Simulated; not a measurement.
# MoBr6Mg2, r2SCAN: a self-consistent calculation at fixed positions

Program: an electronic-structure code (development build), plane waves with its own PAW datasets. The cell is a known structure type with other elements put in, at an estimated volume. It was generated, and needn't be a real material.

## Input

Lengths are in Å, energies in eV and positions fractional. Keys for the starting density, mixing and convergence are left out.

```yaml
crystal:
  lattice:
    - [0.0, 5.000008, 5.000008]
    - [5.000008, 0.0, 5.000008]
    - [5.000008, 5.000008, 0.0]
  atoms:
    - { symbol: Mo, position: [0.0, 0.0, 0.0] }
    - { symbol: Br, position: [0.761, 0.239, 0.239] }
    - { symbol: Br, position: [0.239, 0.761, 0.239] }
    - { symbol: Br, position: [0.239, 0.761, 0.761] }
    - { symbol: Br, position: [0.761, 0.239, 0.761] }
    - { symbol: Br, position: [0.239, 0.239, 0.761] }
    - { symbol: Br, position: [0.761, 0.761, 0.239] }
    - { symbol: Mg, position: [0.25, 0.25, 0.25] }
    - { symbol: Mg, position: [0.75, 0.75, 0.75] }
kpoints:
  mp_grid: { grid: [3, 3, 3], shift: [0.0, 0.0, 0.0] }
magnetization:
  spin_polarized: false
scf:
  occupations: { method: fermi_dirac, width: 0.0331 }
  lower_state_search: "off"
hamiltonian:
  pseudopotentials: { kind: paw }
  xc: r2scan
total_charge: 2
basis:
  ecutwfc: 500
```

## Result

- Free energy: -25592.5453 eV per cell, -2843.6161 eV per atom (its zero depends on the PAW datasets)
- Energy extrapolated to zero smearing: -25592.5352 eV per cell
- Valence electrons: 74
- k-points at the start of the run: 4
- Spin: not polarised

Electrons near each atom are the smooth valence density's integral over a sphere (radii in Å: Mo 1.40, Br 1.40, Mg 1.40). The spheres may overlap, only waves up to 11 Å⁻¹ are summed, and the values aren't ionic charges.

| Atom | Electrons |
|---|---|
| Mo 1 | 12.88 |
| Br 2 | 6.12 |
| Br 3 | 6.12 |
| Br 4 | 6.12 |
| Br 5 | 6.12 |
| Br 6 | 6.12 |
| Br 7 | 6.12 |
| Mg 8 | 8.21 |
| Mg 9 | 8.21 |

Long-wave Fourier components of the smooth valence density, as its integral over the cell times exp(-iG·r), in electrons:

| h k l | d, Å | Re | Im |
|---|---|---|---|
| 0 0 1 | 5.774 | 13.8 | 0.00 |
| 0 1 0 | 5.774 | 13.8 | 0.00 |
| 1 0 0 | 5.774 | 13.8 | 0.00 |
| 1 1 1 | 5.774 | 13.8 | 0.00 |
| 0 1 1 | 5.000 | 4.93 | 0.00 |
| 1 0 1 | 5.000 | 4.93 | 0.00 |
| 1 1 0 | 5.000 | 4.93 | 0.00 |
| 0 1 -1 | 3.535 | 16.1 | 0.00 |
| 1 0 -1 | 3.535 | 16.1 | 0.00 |
| 1 1 2 | 3.535 | 16.1 | 0.00 |
| 1 2 1 | 3.535 | 16.1 | 0.00 |
| 1 -1 0 | 3.535 | 16.1 | 0.00 |
| 2 1 1 | 3.535 | 16.1 | 0.00 |
| 0 1 2 | 3.015 | 7.23 | 0.00 |

This state isn't known to be the ground state.
